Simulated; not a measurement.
# H2Br2, a composed functional: a self-consistent calculation at fixed positions

Program: an electronic-structure code (development build), plane waves with its own PAW datasets. The cell matches entry 1538548 of the Crystallography Open Database, at 0.974 times its volume per atom.

## Input

Lengths are in Å, energies in eV and positions fractional. Keys for the starting density, mixing and convergence are left out.

```yaml
crystal:
  lattice:
    - [-2.69662679, 0.0, 3.03370514]
    - [0.0, -5.56575838, 0.0]
    - [2.69662679, 0.0, 3.03370514]
  atoms:
    - { symbol: H, position: [0.925, 0.821, 0.075] }
    - { symbol: H, position: [0.075, 0.321, 0.925] }
    - { symbol: Br, position: [0.75, 0.0, 0.25] }
    - { symbol: Br, position: [0.25, 0.5, 0.75] }
kpoints:
  mp_grid: { grid: [5, 3, 5], shift: [0.5, 0.5, 0.5] }
magnetization:
  spin_polarized: false
scf:
  occupations: { method: gaussian, width: 0.0727 }
  lower_state_search: "off"
hamiltonian:
  pseudopotentials: { kind: paw }
  xc: { exchange: b88, correlation: lyp }
basis:
  ecutwfc: 420
```

## Result

- Free energy: -5621.9657 eV per cell, -1405.4914 eV per atom (its zero depends on the PAW datasets)
- Energy extrapolated to zero smearing: -5621.9657 eV per cell
- Valence electrons: 16
- k-points at the start of the run: 18
- Spin: not polarised

Electrons near each atom are the smooth valence density's integral over a sphere (radii in Å: H 0.66, Br 1.40). The spheres may overlap, only waves up to 11 Å⁻¹ are summed, and the values aren't ionic charges.

| Atom | Electrons |
|---|---|
| H 1 | 0.75 |
| H 2 | 0.75 |
| Br 3 | 6.25 |
| Br 4 | 6.25 |

Long-wave Fourier components of the smooth valence density, as its integral over the cell times exp(-iG·r), in electrons:

| h k l | d, Å | Re | Im |
|---|---|---|---|
| 0 0 1 | 4.031 | 1.29 | 0.00 |
| 1 0 0 | 4.031 | 1.29 | 0.00 |
| 0 1 1 | 3.265 | 0.55 | -6.84 |
| 0 1 -1 | 3.265 | -0.55 | 6.84 |
| 1 1 0 | 3.265 | -0.55 | 6.84 |
| 1 -1 0 | 3.265 | 0.55 | 6.84 |
| 1 0 1 | 3.034 | 6.77 | 0.00 |
| 0 2 0 | 2.783 | 4.36 | 0.95 |
| 1 0 -1 | 2.697 | -4.04 | 0.00 |
| 1 1 -1 | 2.427 | -0.53 | 0.42 |
| 1 -1 -1 | 2.427 | 0.53 | 0.42 |
| 1 2 0 | 2.290 | -0.49 | 0.49 |
| 1 -2 0 | 2.290 | -0.49 | -0.49 |
| 0 2 1 | 2.290 | -0.49 | 0.49 |

This state isn't known to be the ground state.
